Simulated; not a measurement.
# B2Cr, PBE +U with spin-orbit coupling: a self-consistent calculation at fixed positions

Program: an electronic-structure code (development build), plane waves with its own PAW datasets. The cell is strained, with displaced atoms. It was generated, and needn't be a real material.

## Input

Lengths are in Å, energies in eV and positions fractional. Keys for the starting density, mixing and convergence are left out.

```yaml
crystal:
  lattice:
    - [3.008503, 0.003983, 0.00274]
    - [-1.500802, 2.596419, -0.000369]
    - [0.002832, 0.001195, 3.101917]
  atoms:
    - { symbol: B, position: [0.361043, 0.686736, 0.472904] }
    - { symbol: B, position: [0.633244, 0.311648, 0.500864] }
    - { symbol: Cr, position: [0.038422, 0.98965, 0.995357], spin: 3, spin_axis: [1.0, 0.00132, 0.00091] }
kpoints:
  mp_grid: { grid: [7, 7, 6], shift: [0.5, 0.5, 0.0] }
magnetization:
  noncollinear: true
  spin_orbit: true
scf:
  occupations: { method: fermi_dirac }
hamiltonian:
  pseudopotentials: { kind: paw_fr }
  xc: pbe
  hubbard:
    projectors: all-electron-ortho-atomic
    sites: [{ species: Cr, l: d, u: 3.53, j: 0.81 }]
basis:
  ecutwfc: 420
```

## Result

- Free energy: -3687.9356 eV per cell, -1229.3119 eV per atom (its zero depends on the PAW datasets)
- Energy extrapolated to zero smearing: -3687.9211 eV per cell
- Valence electrons: 20
- k-points at the start of the run: 294
- Spin: spinor wavefunctions
- Total spin moment of the cell: about (2.4, 0.0, 0.0) μB

Electrons near each atom are the smooth valence density's integral over a sphere (radii in Å: B 1.15, Cr 1.40). The spheres may overlap, only waves up to 11 Å⁻¹ are summed, and the values aren't ionic charges. The spin moments are the program's own, under a smooth weight round each atom that overlaps its neighbours', so an atom can show some of a neighbour's spin and they needn't add up to the total.

| Atom | Electrons | Spin moment (x, y, z), μB |
|---|---|---|
| B 1 | 3.50 | 0.06, 0.00, 0.00 |
| B 2 | 3.50 | 0.07, 0.00, 0.00 |
| Cr 3 | 13.88 | 2.27, 0.00, 0.00 |

Eigenvalues of the Hubbard occupation matrices (spin and orbital together):

- Cr 3 3d: 0.16 0.19 0.24 0.27 0.32 0.50 0.56 0.87 0.87 0.98

Long-wave Fourier components of the smooth valence density, as its integral over the cell times exp(-iG·r), in electrons:

| h k l | d, Å | Re | Im |
|---|---|---|---|
| 0 0 1 | 3.102 | 6.67 | 0.03 |
| 1 0 0 | 2.607 | 6.70 | -2.08 |
| 1 -1 0 | 2.601 | 7.06 | -2.60 |
| 0 1 0 | 2.598 | 7.61 | 0.55 |
| 1 0 1 | 1.998 | 7.13 | -1.32 |
| 1 -1 1 | 1.994 | 6.88 | -1.74 |
| 1 0 -1 | 1.994 | 7.18 | -1.81 |
| 0 1 1 | 1.993 | 7.02 | 0.66 |
| 1 -1 -1 | 1.992 | 6.59 | -2.19 |
| 0 1 -1 | 1.991 | 6.84 | 0.21 |
| 0 0 2 | 1.551 | 5.05 | 0.33 |
| 2 -1 0 | 1.504 | 3.94 | -2.31 |
| 1 1 0 | 1.503 | 4.49 | -0.78 |
| 1 -2 0 | 1.500 | 4.18 | -1.61 |

This state isn't known to be the ground state.
